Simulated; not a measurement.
# F6TiRb2Cs, a composed functional +U: a self-consistent calculation at fixed positions

Program: an electronic-structure code (development build), plane waves with its own PAW datasets. The cell is a known structure type with other elements put in, at an estimated volume. It was generated, and needn't be a real material.

## Input

Lengths are in Å, energies in eV and positions fractional. Keys for the starting density, mixing and convergence are left out.

```yaml
crystal:
  lattice:
    - [0.0, 4.522171, 4.522171]
    - [4.522171, 0.0, 4.522171]
    - [4.522171, 4.522171, 0.0]
  atoms:
    - { symbol: F, position: [0.7807, 0.2193, 0.2193] }
    - { symbol: F, position: [0.2193, 0.7807, 0.2193] }
    - { symbol: F, position: [0.2193, 0.7807, 0.7807] }
    - { symbol: F, position: [0.7807, 0.2193, 0.7807] }
    - { symbol: F, position: [0.2193, 0.2193, 0.7807] }
    - { symbol: F, position: [0.7807, 0.7807, 0.2193] }
    - { symbol: Ti, position: [0.0, 0.0, 0.0] }
    - { symbol: Rb, position: [0.25, 0.25, 0.25] }
    - { symbol: Rb, position: [0.75, 0.75, 0.75] }
    - { symbol: Cs, position: [0.5, 0.5, 0.5] }
kpoints:
  mp_grid: { grid: [4, 4, 4], shift: [0.0, 0.0, 0.0] }
magnetization:
  spin_polarized: false
scf:
  occupations: { method: methfessel_paxton, width: 0.1303 }
  lower_state_search: "off"
hamiltonian:
  pseudopotentials: { kind: paw }
  xc: { exchange: { rpw86: 0.49, pbe: 0.51 }, correlation: pbe }
  hubbard:
    projectors: all-electron-ortho-atomic
    sites: [{ species: Ti, l: d, u: 6.12, j: 0.46 }]
basis:
  ecutwfc: 420
```

## Result

- Free energy: -19655.8637 eV per cell, -1965.5864 eV per atom (its zero depends on the PAW datasets)
- Energy extrapolated to zero smearing: -19655.8558 eV per cell
- Valence electrons: 81
- k-points at the start of the run: 8
- Spin: not polarised

Electrons near each atom are the smooth valence density's integral over a sphere (radii in Å: F 0.96, Ti 1.40, Rb 1.40, Cs 1.40). The spheres may overlap, only waves up to 11 Å⁻¹ are summed, and the values aren't ionic charges.

| Atom | Electrons |
|---|---|
| F 1 | 6.74 |
| F 2 | 6.74 |
| F 3 | 6.74 |
| F 4 | 6.74 |
| F 5 | 6.74 |
| F 6 | 6.74 |
| Ti 7 | 11.47 |
| Rb 8 | 7.43 |
| Rb 9 | 7.43 |
| Cs 10 | 6.86 |

Eigenvalues of the Hubbard occupation matrices (for one spin):

- Ti 7 3d: 0.17 0.17 0.23 0.23 0.23

Long-wave Fourier components of the smooth valence density, as its integral over the cell times exp(-iG·r), in electrons:

| h k l | d, Å | Re | Im |
|---|---|---|---|
| 0 0 1 | 5.222 | 11.0 | 0.00 |
| 0 1 0 | 5.222 | 11.0 | 0.00 |
| 1 0 0 | 5.222 | 11.0 | 0.00 |
| 1 1 1 | 5.222 | 11.0 | 0.00 |
| 0 1 1 | 4.522 | 16.1 | 0.00 |
| 1 0 1 | 4.522 | 16.1 | 0.00 |
| 1 1 0 | 4.522 | 16.1 | 0.00 |
| 0 1 -1 | 3.198 | 10.2 | 0.00 |
| 1 0 -1 | 3.198 | 10.2 | 0.00 |
| 1 1 2 | 3.198 | 10.2 | 0.00 |
| 1 2 1 | 3.198 | 10.2 | 0.00 |
| 1 -1 0 | 3.198 | 10.2 | 0.00 |
| 2 1 1 | 3.198 | 10.2 | 0.00 |
| 1 1 -1 | 2.727 | 2.48 | 0.00 |

A later search on this cell and these settings reached a state 52 meV per atom lower, so the state above isn't the ground state.
